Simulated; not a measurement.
# ErRh2Si2, PBE: a self-consistent calculation at fixed positions

Program: an electronic-structure code (development build), plane waves with its own PAW datasets. The cell is disordered. It was generated, and needn't be a real material.

## Input

Lengths are in Å, energies in eV and positions fractional. Keys for the starting density, mixing and convergence are left out.

```yaml
crystal:
  lattice:
    - [4.048447, -0.015413, -0.905652]
    - [-0.437003, 4.2145, -0.607847]
    - [0.28037, 0.235268, 4.625781]
  atoms:
    - { symbol: Er, position: [0.47913, 0.145607, 0.008456] }
    - { symbol: Rh, position: [0.050007, 0.732545, 0.310189] }
    - { symbol: Rh, position: [0.914024, 0.202755, 0.604723] }
    - { symbol: Si, position: [0.800562, 0.685773, 0.826185] }
    - { symbol: Si, position: [0.417966, 0.415148, 0.519657] }
kpoints:
  mp_grid: { grid: [5, 4, 4], shift: [0.0, 0.0, 0.0] }
magnetization:
  spin_polarized: false
scf:
  occupations: { method: fermi_dirac }
  lower_state_search: "off"
hamiltonian:
  pseudopotentials: { kind: paw }
  xc: pbe
basis:
  ecutwfc: 420
```

## Result

- Free energy: -26164.3878 eV per cell, -5232.8776 eV per atom (its zero depends on the PAW datasets)
- Energy extrapolated to zero smearing: -26164.1126 eV per cell
- Valence electrons: 64
- k-points at the start of the run: 42
- Spin: not polarised

Electrons near each atom are the smooth valence density's integral over a sphere (radii in Å: Er 1.40, Rh 1.40, Si 1.40). The spheres may overlap, only waves up to 11 Å⁻¹ are summed, and the values aren't ionic charges.

| Atom | Electrons |
|---|---|
| Er 1 | 20.30 |
| Rh 2 | 16.49 |
| Rh 3 | 16.80 |
| Si 4 | 4.05 |
| Si 5 | 4.25 |

Long-wave Fourier components of the smooth valence density, as the integral over the cell of the density times exp(-iG·r), in electrons:

| h k l | d, Å | Re | Im |
|---|---|---|---|
| 0 0 1 | 4.553 | 0.71 | -2.98 |
| 0 1 0 | 4.243 | 10.3 | -12.4 |
| 1 0 0 | 4.080 | 5.52 | 1.40 |
| 1 0 -1 | 3.327 | -17.6 | -0.93 |
| 0 1 -1 | 3.292 | -7.64 | -8.50 |
| 1 -1 0 | 3.082 | -12.5 | -12.9 |
| 0 1 1 | 2.945 | 22.0 | -4.23 |
| 1 1 0 | 2.818 | -0.74 | 13.7 |
| 1 0 1 | 2.813 | -30.2 | -6.74 |
| 1 1 -1 | 2.629 | -29.3 | 7.86 |
| 1 -1 -1 | 2.608 | 10.0 | -18.7 |
| 1 -1 1 | 2.500 | -16.8 | -12.1 |
| 0 0 2 | 2.276 | 7.84 | -3.32 |
| 1 1 1 | 2.216 | -2.72 | 11.5 |

This state isn't known to be the ground state. Spin polarisation was switched off, and a magnetic state may lie much lower.
